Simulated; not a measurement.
# Cd4Ge6Br2, a composed functional: a self-consistent calculation at fixed positions

Program: an electronic-structure code (development build), plane waves with its own PAW datasets. The cell is a known structure type with other elements put in, at an estimated volume. It was generated, and needn't be a real material.

## Input

Lengths are in Å, energies in eV and positions fractional. Keys for the starting density, mixing and convergence are left out.

```yaml
crystal:
  lattice:
    - [4.090875, 4.602931, 0.0]
    - [4.090875, -4.602931, 0.0]
    - [1.364571, 0.0, -7.508724]
  atoms:
    - { symbol: Cd, position: [0.147, 0.853, 0.0] }
    - { symbol: Cd, position: [0.853, 0.147, 0.5] }
    - { symbol: Cd, position: [0.651, 0.357, 0.92] }
    - { symbol: Cd, position: [0.357, 0.651, 0.42] }
    - { symbol: Ge, position: [0.168, 0.092, 0.685] }
    - { symbol: Ge, position: [0.092, 0.168, 0.185] }
    - { symbol: Ge, position: [0.042, 0.458, 0.995] }
    - { symbol: Ge, position: [0.458, 0.042, 0.495] }
    - { symbol: Ge, position: [0.418, 0.338, 0.21] }
    - { symbol: Ge, position: [0.338, 0.418, 0.71] }
    - { symbol: Br, position: [0.623, 0.875, 0.93] }
    - { symbol: Br, position: [0.875, 0.623, 0.43] }
kpoints:
  mp_grid: { grid: [3, 3, 3], shift: [0.5, 0.5, 0.0] }
magnetization:
  spin_polarized: false
scf:
  occupations: { method: fermi_dirac, width: 0.0389 }
  lower_state_search: "off"
hamiltonian:
  pseudopotentials: { kind: paw }
  xc: { exchange: { pbe: 0.4, b88: 0.6 }, correlation: pbe }
basis:
  ecutwfc: 420
```

## Result

- Free energy: -64446.0901 eV per cell, -5370.5075 eV per atom (its zero depends on the PAW datasets)
- Energy extrapolated to zero smearing: -64446.0769 eV per cell
- Valence electrons: 178
- k-points at the start of the run: 10
- Spin: not polarised

Electrons near each atom are the smooth valence density's integral over a sphere (radii in Å: Cd 1.40, Ge 1.40, Br 1.40). The spheres may overlap, only waves up to 11 Å⁻¹ are summed, and the values aren't ionic charges.

| Atom | Electrons |
|---|---|
| Cd 1 | 18.86 |
| Cd 2 | 18.86 |
| Cd 3 | 18.83 |
| Cd 4 | 18.83 |
| Ge 5 | 13.33 |
| Ge 6 | 13.33 |
| Ge 7 | 13.11 |
| Ge 8 | 13.11 |
| Ge 9 | 13.10 |
| Ge 10 | 13.10 |
| Br 11 | 6.05 |
| Br 12 | 6.05 |

Long-wave Fourier components of the smooth valence density, as its integral over the cell times exp(-iG·r), in electrons:

| h k l | d, Å | Re | Im |
|---|---|---|---|
| 0 1 0 | 6.060 | -0.81 | -32.6 |
| 1 0 0 | 6.060 | -0.81 | -32.6 |
| 0 1 1 | 5.060 | -12.4 | 2.70 |
| 1 0 1 | 5.060 | 12.4 | -2.70 |
| 1 -1 0 | 4.603 | 3.00 | 0.00 |
| 0 1 -1 | 4.433 | -22.4 | -0.88 |
| 1 0 -1 | 4.433 | 22.4 | 0.88 |
| 1 1 0 | 4.025 | 31.4 | -1.68 |
| 1 -1 1 | 3.924 | 9.51 | -36.1 |
| 1 -1 -1 | 3.924 | -9.51 | -36.1 |
| 0 0 2 | 3.754 | 39.8 | 7.00 |
| 0 1 2 | 3.403 | -9.92 | 2.32 |
| 1 0 2 | 3.403 | -9.92 | 2.32 |
| 0 2 0 | 3.030 | 1.66 | 0.04 |

This state isn't known to be the ground state.
